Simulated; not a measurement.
# O6Tb2H6, RPBE: a self-consistent calculation at fixed positions

Program: an electronic-structure code (development build), plane waves with its own PAW datasets. The cell is strained, with displaced atoms. It was generated, and needn't be a real material.

## Input

Lengths are in Å, energies in eV and positions fractional. Keys for the starting density, mixing and convergence are left out.

```yaml
crystal:
  lattice:
    - [6.276933, -0.089427, 0.090377]
    - [-3.215912, 5.388349, 0.014004]
    - [0.051579, 0.039008, 3.513421]
  atoms:
    - { symbol: O, position: [0.395766, 0.315061, 0.256079] }
    - { symbol: O, position: [0.079671, 0.393249, 0.750967] }
    - { symbol: O, position: [0.692648, 0.087964, 0.252778] }
    - { symbol: O, position: [0.607043, 0.692105, 0.754156] }
    - { symbol: O, position: [0.927262, 0.614416, 0.242367] }
    - { symbol: O, position: [0.30796, 0.911105, 0.748952] }
    - { symbol: Tb, position: [0.331913, 0.668256, 0.254581] }
    - { symbol: Tb, position: [0.66426, 0.328908, 0.742395] }
    - { symbol: H, position: [0.279639, 0.143031, 0.246307] }
    - { symbol: H, position: [0.137716, 0.274747, 0.750011] }
    - { symbol: H, position: [0.859262, 0.134276, 0.247692] }
    - { symbol: H, position: [0.73007, 0.859232, 0.757454] }
    - { symbol: H, position: [0.867451, 0.723248, 0.24973] }
    - { symbol: H, position: [0.146959, 0.868026, 0.748543] }
kpoints:
  mp_grid: { grid: [4, 4, 5], shift: [0.0, 0.5, 0.0] }
magnetization:
  spin_polarized: false
scf:
  occupations: { method: fermi_dirac, width: 0.0161 }
  lower_state_search: "off"
hamiltonian:
  pseudopotentials: { kind: paw }
  xc: rpbe
basis:
  ecutwfc: 420
```

## Result

- Free energy: -23418.6146 eV per cell, -1672.7582 eV per atom (its zero depends on the PAW datasets)
- Energy extrapolated to zero smearing: -23418.6145 eV per cell
- Valence electrons: 80
- k-points at the start of the run: 40
- Spin: not polarised

Electrons near each atom are the smooth valence density's integral over a sphere (radii in Å: O 0.95, Tb 1.40, H 0.66). The spheres may overlap, only waves up to 11 Å⁻¹ are summed, and the values aren't ionic charges.

| Atom | Electrons |
|---|---|
| O 1 | 5.91 |
| O 2 | 5.87 |
| O 3 | 5.93 |
| O 4 | 5.92 |
| O 5 | 5.91 |
| O 6 | 5.96 |
| Tb 7 | 16.85 |
| Tb 8 | 16.83 |
| H 9 | 1.16 |
| H 10 | 1.03 |
| H 11 | 1.18 |
| H 12 | 1.20 |
| H 13 | 1.16 |
| H 14 | 1.27 |

Long-wave Fourier components of the smooth valence density, as its integral over the cell times exp(-iG·r), in electrons:

| h k l | d, Å | Re | Im |
|---|---|---|---|
| 1 -1 0 | 5.480 | -18.1 | 0.07 |
| 1 0 0 | 5.341 | -17.0 | -0.33 |
| 0 1 0 | 5.341 | -16.8 | 0.20 |
| 0 0 1 | 3.512 | -0.83 | 0.00 |
| 2 -1 0 | 3.136 | 11.9 | 0.33 |
| 1 -2 0 | 3.136 | 12.3 | -0.06 |
| 1 1 0 | 3.058 | 12.9 | 0.96 |
| 1 0 1 | 2.985 | -11.6 | -0.27 |
| 1 -1 1 | 2.976 | 12.3 | 0.16 |
| 0 1 1 | 2.965 | 12.3 | 0.89 |
| 1 -1 -1 | 2.938 | -11.3 | 0.20 |
| 0 1 -1 | 2.904 | -11.8 | 0.42 |
| 1 0 -1 | 2.886 | 12.7 | 0.31 |
| 2 -2 0 | 2.740 | -11.0 | 0.06 |

A later search on this cell and these settings reached a state 1.3 meV per atom lower, so the state above isn't the ground state.
